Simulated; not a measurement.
# SnLuAu, r2SCAN: a self-consistent calculation at fixed positions

Program: an electronic-structure code (development build), plane waves with its own PAW datasets. The cell is strained, with displaced atoms. It was generated, and needn't be a real material.

## Input

Lengths are in Å, energies in eV and positions fractional. Keys for the starting density, mixing and convergence are left out.

```yaml
crystal:
  lattice:
    - [0.009893, 3.345217, 3.464208]
    - [3.374867, -0.009819, 3.48392]
    - [3.292195, 3.282257, 0.072854]
  atoms:
    - { symbol: Sn, position: [0.002646, 0.045884, 0.932287] }
    - { symbol: Lu, position: [0.487208, 0.455625, 0.563678] }
    - { symbol: Au, position: [0.233912, 0.248439, 0.247012] }
kpoints:
  mp_grid: { grid: [5, 5, 5], shift: [0.5, 0.0, 0.0] }
magnetization:
  spin_polarized: false
scf:
  occupations: { method: fermi_dirac }
  lower_state_search: "off"
hamiltonian:
  pseudopotentials: { kind: paw }
  xc: r2scan
basis:
  ecutwfc: 500
```

## Result

- Free energy: -33947.6491 eV per cell, -11315.8830 eV per atom (its zero depends on the PAW datasets)
- Energy extrapolated to zero smearing: -33947.6450 eV per cell
- Valence electrons: 58
- k-points at the start of the run: 63
- Spin: not polarised

Electrons near each atom are the smooth valence density's integral over a sphere (radii in Å: Sn 1.40, Lu 1.40, Au 1.40). The spheres may overlap, only waves up to 11 Å⁻¹ are summed, and the values aren't ionic charges.

| Atom | Electrons |
|---|---|
| Sn 1 | 12.35 |
| Lu 2 | 22.89 |
| Au 3 | 18.08 |

Long-wave Fourier components of the smooth valence density, as the integral over the cell of the density times exp(-iG·r), in electrons:

| h k l | d, Å | Re | Im |
|---|---|---|---|
| 0 1 0 | 3.923 | -9.15 | -22.4 |
| 1 1 1 | 3.906 | -11.5 | 16.1 |
| 1 0 0 | 3.894 | -8.10 | -15.8 |
| 0 0 1 | 3.796 | -8.54 | -2.40 |
| 1 1 0 | 3.436 | 12.9 | 2.34 |
| 0 1 1 | 3.327 | 14.0 | -1.36 |
| 1 0 1 | 3.318 | 12.7 | -3.72 |
| 1 2 1 | 2.424 | 30.2 | 3.72 |
| 2 1 1 | 2.406 | 30.2 | 3.37 |
| 1 -1 0 | 2.376 | 29.6 | -0.35 |
| 0 1 -1 | 2.368 | 25.2 | 4.91 |
| 1 0 -1 | 2.358 | 27.5 | 4.74 |
| 1 1 2 | 2.324 | 27.0 | -1.58 |
| 2 2 1 | 2.080 | -5.32 | -12.2 |

This state isn't known to be the ground state.
